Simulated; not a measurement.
# Hg2PO8Li2, r2SCAN: a self-consistent calculation at fixed positions

Program: an electronic-structure code (development build), plane waves with its own PAW datasets. The cell is a crystal's, with a point defect. It was generated, and needn't be a real material.

## Input

Lengths are in Å, energies in eV and positions fractional. Keys for the starting density, mixing and convergence are left out.

```yaml
crystal:
  lattice:
    - [4.686209, -0.061196, -0.096588]
    - [-0.061196, 4.48287, 0.07198]
    - [-0.169252, 0.126132, 7.902754]
  atoms:
    - { symbol: Hg, position: [0.50331, 0.996925, 0.161279] }
    - { symbol: Hg, position: [0.996884, 0.483548, 0.834885] }
    - { symbol: P, position: [0.504232, 0.996132, 0.740076] }
    - { symbol: O, position: [0.193922, 0.302598, 0.14271] }
    - { symbol: O, position: [0.325161, 0.818883, 0.849887] }
    - { symbol: O, position: [0.817529, 0.682283, 0.14046] }
    - { symbol: O, position: [0.685282, 0.19526, 0.861035] }
    - { symbol: O, position: [0.207342, 0.690752, 0.371334] }
    - { symbol: O, position: [0.703919, 0.800816, 0.626337] }
    - { symbol: O, position: [0.808163, 0.312695, 0.368935] }
    - { symbol: O, position: [0.301417, 0.203251, 0.632673] }
    - { symbol: Li, position: [0.503991, 0.499663, 0.49029] }
    - { symbol: Li, position: [0.99704, 0.007647, 0.500682] }
kpoints:
  mp_grid: { grid: [4, 4, 3], shift: [0.0, 0.5, 0.0] }
magnetization:
  spin_polarized: false
scf:
  occupations: { method: fermi_dirac, width: 0.0123 }
  lower_state_search: "off"
hamiltonian:
  pseudopotentials: { kind: paw }
  xc: r2scan
basis:
  ecutwfc: 500
```

## Result

- Free energy: -33361.2092 eV per cell, -2566.2469 eV per atom (its zero depends on the PAW datasets)
- Energy extrapolated to zero smearing: -33361.2057 eV per cell
- Valence electrons: 99
- k-points at the start of the run: 24
- Spin: not polarised

Electrons near each atom are the smooth valence density's integral over a sphere (radii in Å: Hg 1.40, P 1.39, O 0.95, Li 1.40). The spheres may overlap, only waves up to 11 Å⁻¹ are summed, and the values aren't ionic charges.

| Atom | Electrons |
|---|---|
| Hg 1 | 18.51 |
| Hg 2 | 18.60 |
| P 3 | 9.88 |
| O 4 | 5.35 |
| O 5 | 6.03 |
| O 6 | 5.30 |
| O 7 | 5.96 |
| O 8 | 5.30 |
| O 9 | 5.83 |
| O 10 | 5.30 |
| O 11 | 5.91 |
| Li 12 | 3.80 |
| Li 13 | 3.62 |

Long-wave Fourier components of the smooth valence density, as its integral over the cell times exp(-iG·r), in electrons:

| h k l | d, Å | Re | Im |
|---|---|---|---|
| 0 0 1 | 7.895 | 11.9 | 4.30 |
| 1 0 0 | 4.682 | -3.43 | 0.65 |
| 0 1 0 | 4.480 | 2.30 | -1.77 |
| 1 0 -1 | 4.102 | -0.37 | -11.9 |
| 1 0 1 | 3.956 | -0.50 | 12.7 |
| 0 1 1 | 3.950 | 2.06 | -13.0 |
| 0 0 2 | 3.947 | -17.6 | -0.53 |
| 0 1 -1 | 3.845 | -0.71 | 10.6 |
| 1 -1 0 | 3.279 | -28.4 | 1.48 |
| 1 1 0 | 3.196 | -28.9 | -2.45 |
| 1 -1 -1 | 3.086 | -17.1 | 2.07 |
| 1 0 -2 | 3.081 | 1.42 | -20.2 |
| 0 1 2 | 3.009 | 0.23 | -21.5 |
| 1 -1 1 | 2.974 | -17.7 | -1.92 |

This state isn't known to be the ground state.
